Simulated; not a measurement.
# Al2Nb2, a composed functional: a self-consistent calculation at fixed positions

Program: an electronic-structure code (development build), plane waves with its own PAW datasets. The cell is disordered. It was generated, and needn't be a real material.

## Input

Lengths are in Å, energies in eV and positions fractional. Keys for the starting density, mixing and convergence are left out.

```yaml
crystal:
  lattice:
    - [3.633719, 0.068133, 0.719037]
    - [-0.175047, 4.661626, -0.025691]
    - [0.290492, 0.468483, 3.908106]
  atoms:
    - { symbol: Al, position: [0.963573, 0.43468, 0.19362] }
    - { symbol: Al, position: [0.027172, 0.909715, 0.954418] }
    - { symbol: Nb, position: [0.410649, 0.752295, 0.386138] }
    - { symbol: Nb, position: [0.570404, 0.274341, 0.81261] }
kpoints:
  mp_grid: { grid: [5, 4, 5], shift: [0.0, 0.5, 0.5] }
magnetization:
  spin_polarized: false
scf:
  occupations: { method: fermi_dirac }
  lower_state_search: "off"
hamiltonian:
  pseudopotentials: { kind: paw }
  xc: { exchange: slater, correlation: lda }
basis:
  ecutwfc: 420
```

## Result

- Free energy: -9908.2289 eV per cell, -2477.0572 eV per atom (its zero depends on the PAW datasets)
- Energy extrapolated to zero smearing: -9908.1908 eV per cell
- Valence electrons: 32
- k-points at the start of the run: 50
- Spin: not polarised

Electrons near each atom are the smooth valence density's integral over a sphere (radii in Å: Al 1.40, Nb 1.40). The spheres may overlap, only waves up to 11 Å⁻¹ are summed, and the values aren't ionic charges.

| Atom | Electrons |
|---|---|
| Al 1 | 2.92 |
| Al 2 | 2.91 |
| Nb 3 | 11.61 |
| Nb 4 | 11.62 |

Long-wave Fourier components of the smooth valence density, as its integral over the cell times exp(-iG·r), in electrons:

| h k l | d, Å | Re | Im |
|---|---|---|---|
| 0 1 0 | 4.630 | -1.47 | 0.34 |
| 0 0 1 | 3.776 | -1.60 | 1.47 |
| 1 0 0 | 3.566 | -12.2 | -0.79 |
| 0 1 1 | 3.115 | 10.7 | -8.10 |
| 1 0 1 | 3.035 | -2.19 | 1.55 |
| 1 -1 0 | 2.898 | -5.49 | -1.05 |
| 0 1 -1 | 2.768 | -9.78 | -6.40 |
| 1 1 0 | 2.758 | 6.60 | -0.23 |
| 1 1 1 | 2.602 | -8.51 | 6.76 |
| 1 -1 1 | 2.479 | 9.23 | -4.69 |
| 0 2 0 | 2.315 | -9.24 | 1.64 |
| 1 0 -1 | 2.301 | 4.89 | 4.01 |
| 1 -1 -1 | 2.153 | -4.82 | -4.46 |
| 0 2 1 | 2.089 | 0.37 | -0.58 |

This state isn't known to be the ground state.
